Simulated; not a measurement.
# Si2Ni2Sr, PBE: a self-consistent calculation at fixed positions

Program: an electronic-structure code (development build), plane waves with its own PAW datasets. The cell is disordered. It was generated, and needn't be a real material.

## Input

Lengths are in Å, energies in eV and positions fractional. Keys for the starting density, mixing and convergence are left out.

```yaml
crystal:
  lattice:
    - [4.048762, -0.647678, 0.411857]
    - [-0.128404, 4.918998, -0.894724]
    - [-0.844238, -0.85871, 4.468088]
  atoms:
    - { symbol: Si, position: [0.601348, 0.791446, 0.423892] }
    - { symbol: Si, position: [0.595023, 0.333723, 0.896071] }
    - { symbol: Ni, position: [0.157741, 0.061096, 0.488097] }
    - { symbol: Ni, position: [0.697813, 0.255809, 0.360903] }
    - { symbol: Sr, position: [0.180027, 0.702848, 0.853587] }
kpoints:
  mp_grid: { grid: [5, 4, 4], shift: [0.5, 0.0, 0.0] }
magnetization:
  spin_polarized: false
scf:
  occupations: { method: fermi_dirac }
  lower_state_search: "off"
hamiltonian:
  pseudopotentials: { kind: paw }
  xc: pbe
basis:
  ecutwfc: 420
```

## Result

- Free energy: -16494.9444 eV per cell, -3298.9889 eV per atom (its zero depends on the PAW datasets)
- Energy extrapolated to zero smearing: -16494.8858 eV per cell
- Valence electrons: 54
- k-points at the start of the run: 42
- Spin: not polarised

Electrons near each atom are the smooth valence density's integral over a sphere (radii in Å: Si 1.40, Ni 1.38, Sr 1.40). The spheres may overlap, only waves up to 11 Å⁻¹ are summed, and the values aren't ionic charges.

| Atom | Electrons |
|---|---|
| Si 1 | 3.40 |
| Si 2 | 3.42 |
| Ni 3 | 17.84 |
| Ni 4 | 17.78 |
| Sr 5 | 8.31 |

Long-wave Fourier components of the smooth valence density, as its integral over the cell times exp(-iG·r), in electrons:

| h k l | d, Å | Re | Im |
|---|---|---|---|
| 0 1 0 | 4.557 | 11.5 | -14.9 |
| 0 0 1 | 4.295 | -21.7 | -7.54 |
| 1 0 0 | 4.003 | 2.90 | -1.70 |
| 0 1 -1 | 3.932 | -1.07 | 18.8 |
| 1 -1 0 | 3.426 | -6.51 | -14.2 |
| 1 0 -1 | 3.146 | -16.1 | -3.98 |
| 1 -1 1 | 2.920 | -8.67 | 13.9 |
| 1 0 1 | 2.751 | 8.25 | 4.66 |
| 1 1 0 | 2.712 | 18.0 | -6.39 |
| 1 1 -1 | 2.703 | -7.00 | 19.1 |
| 0 1 1 | 2.672 | -25.2 | 12.4 |
| 1 -1 -1 | 2.488 | -2.12 | 3.53 |
| 0 2 -1 | 2.415 | -3.94 | 0.30 |
| 0 1 -2 | 2.297 | 1.88 | -3.17 |

This state isn't known to be the ground state.
